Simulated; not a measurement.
# Rh3B2Er, PBE +U: a self-consistent calculation at fixed positions

Program: an electronic-structure code (development build), plane waves with its own PAW datasets. The cell matches entry 1510671 of the Crystallography Open Database, at 1.029 times its volume per atom.

## Input

Lengths are in Å, energies in eV and positions fractional. Keys for the starting density, mixing and convergence are left out.

```yaml
crystal:
  lattice:
    - [2.70343349, 4.68493854, 0.0]
    - [2.70343349, -4.68493854, 0.0]
    - [0.04906065, 0.0, -3.1303116]
  atoms:
    - { symbol: Rh, position: [0.5, 0.0, 0.5], spin: 1.0 }
    - { symbol: Rh, position: [0.0, 0.5, 0.5], spin: 1.0 }
    - { symbol: B, position: [0.336, 0.664, 0.0] }
    - { symbol: B, position: [0.664, 0.336, 0.0] }
    - { symbol: Er, position: [0.0, 0.0, 0.0], spin: 3.0 }
    - { symbol: Rh, position: [0.5, 0.5, 0.5], spin: 1.0 }
kpoints:
  mp_grid: { grid: [4, 4, 6], shift: [0.5, 0.5, 0.5] }
magnetization:
  spin_polarized: true
scf:
  occupations: { method: gaussian, width: 0.0829 }
hamiltonian:
  pseudopotentials: { kind: paw }
  xc: pbe
  hubbard:
    projectors: atomic
    sites:
      - { species: Er, l: f, u_eff: 6.81 }
      - { species: Rh, l: d, u_eff: 3.91 }
basis:
  ecutwfc: 420
```

## Result

- Free energy: -31605.9785 eV per cell, -5267.6631 eV per atom (its zero depends on the PAW datasets)
- Energy extrapolated to zero smearing: -31605.9737 eV per cell
- Valence electrons: 79
- k-points at the start of the run: 30
- Spin: collinear
- Total spin moment of the cell: about 3.1 μB

Electrons near each atom are the smooth valence density's integral over a sphere (radii in Å: Rh 1.40, B 1.15, Er 1.40). The spheres may overlap, only waves up to 11 Å⁻¹ are summed, and the values aren't ionic charges. The spin moments are the program's own, from other spheres that don't overlap.

| Atom | Electrons | Spin moment, μB |
|---|---|---|
| Rh 1 | 16.71 | -0.01 |
| Rh 2 | 16.71 | -0.01 |
| B 3 | 2.92 | 0.00 |
| B 4 | 2.92 | 0.00 |
| Er 5 | 19.80 | 3.05 |
| Rh 6 | 16.75 | 0.00 |

Long-wave Fourier components of the smooth valence density, as its integral over the cell times exp(-iG·r), in electrons:

| h k l | d, Å | Re | Im |
|---|---|---|---|
| 1 -1 0 | 4.685 | 1.94 | 0.00 |
| 0 1 0 | 4.683 | 1.75 | 0.00 |
| 1 0 0 | 4.683 | 1.75 | 0.00 |
| 0 0 1 | 3.130 | -15.9 | 0.00 |
| 1 -2 0 | 2.704 | 5.53 | 0.00 |
| 2 -1 0 | 2.704 | 5.53 | 0.00 |
| 1 1 0 | 2.703 | 5.51 | 0.00 |
| 0 1 1 | 2.619 | 21.4 | 0.00 |
| 1 0 1 | 2.619 | 21.4 | 0.00 |
| 1 -1 1 | 2.603 | 21.4 | 0.00 |
| 1 -1 -1 | 2.603 | 21.4 | 0.00 |
| 0 1 -1 | 2.586 | 21.2 | 0.00 |
| 1 0 -1 | 2.586 | 21.2 | 0.00 |
| 2 -2 0 | 2.342 | 35.9 | 0.00 |

This state isn't known to be the ground state. An open f shell has many self-consistent states, and a run often ends in a higher one.
